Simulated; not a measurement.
# MoF6K2, PBE: a self-consistent calculation at fixed positions

Program: an electronic-structure code (development build), plane waves with its own PAW datasets. The cell is a known structure type with other elements put in, at an estimated volume. It was generated, and needn't be a real material.

## Input

Lengths are in Å, energies in eV and positions fractional. Keys for the starting density, mixing and convergence are left out.

```yaml
crystal:
  lattice:
    - [0.0, 4.139953, 4.139953]
    - [4.139953, 0.0, 4.139953]
    - [4.139953, 4.139953, 0.0]
  atoms:
    - { symbol: Mo, position: [0.0, 0.0, 0.0] }
    - { symbol: F, position: [0.765, 0.235, 0.235] }
    - { symbol: F, position: [0.235, 0.765, 0.235] }
    - { symbol: F, position: [0.235, 0.765, 0.765] }
    - { symbol: F, position: [0.765, 0.235, 0.765] }
    - { symbol: F, position: [0.235, 0.235, 0.765] }
    - { symbol: F, position: [0.765, 0.765, 0.235] }
    - { symbol: K, position: [0.25, 0.25, 0.25] }
    - { symbol: K, position: [0.75, 0.75, 0.75] }
kpoints:
  mp_grid: { grid: [4, 4, 4], shift: [0.0, 0.0, 0.0] }
magnetization:
  spin_polarized: false
scf:
  occupations: { method: cold, width: 0.0146 }
  lower_state_search: "off"
hamiltonian:
  pseudopotentials: { kind: paw }
  xc: pbe
basis:
  ecutwfc: 420
```

## Result

- Free energy: -12888.2609 eV per cell, -1432.0290 eV per atom (its zero depends on the PAW datasets)
- Energy extrapolated to zero smearing: -12888.2617 eV per cell
- Valence electrons: 74
- k-points at the start of the run: 8
- Spin: not polarised

Electrons near each atom are the smooth valence density's integral over a sphere (radii in Å: Mo 1.40, F 0.96, K 1.40). The spheres may overlap, only waves up to 11 Å⁻¹ are summed, and the values aren't ionic charges.

| Atom | Electrons |
|---|---|
| Mo 1 | 13.42 |
| F 2 | 6.72 |
| F 3 | 6.72 |
| F 4 | 6.72 |
| F 5 | 6.72 |
| F 6 | 6.72 |
| F 7 | 6.72 |
| K 8 | 7.82 |
| K 9 | 7.82 |

Long-wave Fourier components of the smooth valence density, as its integral over the cell times exp(-iG·r), in electrons:

| h k l | d, Å | Re | Im |
|---|---|---|---|
| 0 0 1 | 4.780 | 14.1 | 0.00 |
| 0 1 0 | 4.780 | 14.1 | 0.00 |
| 1 0 0 | 4.780 | 14.1 | 0.00 |
| 1 1 1 | 4.780 | 14.1 | 0.00 |
| 0 1 1 | 4.140 | 9.73 | 0.00 |
| 1 0 1 | 4.140 | 9.73 | 0.00 |
| 1 1 0 | 4.140 | 9.73 | 0.00 |
| 0 1 -1 | 2.927 | 6.85 | 0.00 |
| 1 0 -1 | 2.927 | 6.85 | 0.00 |
| 1 1 2 | 2.927 | 6.85 | 0.00 |
| 1 2 1 | 2.927 | 6.85 | 0.00 |
| 1 -1 0 | 2.927 | 6.85 | 0.00 |
| 2 1 1 | 2.927 | 6.85 | 0.00 |
| 0 1 2 | 2.497 | 5.29 | 0.00 |

This state isn't known to be the ground state.
